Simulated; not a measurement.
# C5NH5, PBE: a self-consistent calculation at fixed positions

Program: an electronic-structure code (development build), plane waves with its own PAW datasets. The system is an isolated atom, molecule or cluster in a periodic box.

## Input

Lengths are in Å, energies in eV and positions fractional. Keys for the starting density, mixing and convergence are left out.

```yaml
crystal:
  lattice:
    - [15.046025, 0.0, 0.0]
    - [0.0, 13.800273, 0.0]
    - [0.0, 0.0, 14.94046]
  atoms:
    - { symbol: C, position: [0.513065921, 0.551202492, 0.564058373] }
    - { symbol: C, position: [0.419285189, 0.544417356, 0.570087699] }
    - { symbol: "N", position: [0.373457263, 0.49292045, 0.507580065] }
    - { symbol: C, position: [0.416024292, 0.447803563, 0.437187197] }
    - { symbol: C, position: [0.509919229, 0.45453677, 0.429271231] }
    - { symbol: C, position: [0.556377234, 0.507501391, 0.493463486] }
    - { symbol: H, position: [0.547766873, 0.592830716, 0.615186219] }
    - { symbol: H, position: [0.38591351, 0.577120386, 0.623903996] }
    - { symbol: H, position: [0.378639492, 0.407169284, 0.390526521] }
    - { symbol: H, position: [0.542839133, 0.419813965, 0.376096004] }
    - { symbol: H, position: [0.626542737, 0.513990937, 0.488262567] }
kpoints:
  mp_grid: { grid: [1, 1, 1], shift: [0.0, 0.0, 0.0] }
magnetization:
  spin_polarized: false
scf:
  occupations: { method: fermi_dirac }
  lower_state_search: "off"
hamiltonian:
  pseudopotentials: { kind: paw }
  xc: pbe
basis:
  ecutwfc: 420
```

## Result

- Free energy: -1717.6326 eV per cell, -156.1484 eV per atom (its zero depends on the PAW datasets)
- Energy extrapolated to zero smearing: -1717.6326 eV per cell
- Valence electrons: 30
- k-points at the start of the run: 1
- Spin: not polarised

Electrons near each atom are the smooth valence density's integral over a sphere (radii in Å: C 1.06, N 1.02, H 0.66). The spheres may overlap, only waves up to 11 Å⁻¹ are summed, and the values aren't ionic charges.

| Atom | Electrons |
|---|---|
| C 1 | 4.68 |
| C 2 | 4.77 |
| N 3 | 5.35 |
| C 4 | 4.71 |
| C 5 | 4.69 |
| C 6 | 4.74 |
| H 7 | 0.87 |
| H 8 | 0.93 |
| H 9 | 0.92 |
| H 10 | 0.92 |
| H 11 | 0.91 |

Long-wave Fourier components of the smooth valence density, as its integral over the cell times exp(-iG·r), in electrons:

| h k l | d, Å | Re | Im |
|---|---|---|---|
| 1 0 0 | 15.046 | -25.7 | -5.66 |
| 0 0 1 | 14.941 | -27.0 | 0.06 |
| 0 1 0 | 13.800 | -28.0 | -0.03 |
| 1 0 1 | 10.602 | 23.4 | 5.10 |
| 1 0 -1 | 10.602 | 22.7 | 5.10 |
| 1 1 0 | 10.170 | 23.4 | 5.21 |
| 1 -1 0 | 10.170 | 24.4 | 5.35 |
| 0 1 1 | 10.137 | 22.3 | -0.03 |
| 0 1 -1 | 10.137 | 28.3 | 0.09 |
| 1 1 1 | 8.407 | -18.7 | -4.12 |
| 1 1 -1 | 8.407 | -23.4 | -5.29 |
| 1 -1 1 | 8.407 | -25.1 | -5.43 |
| 1 -1 -1 | 8.407 | -19.0 | -4.25 |
| 2 0 0 | 7.523 | 15.3 | 7.47 |

This state isn't known to be the ground state.
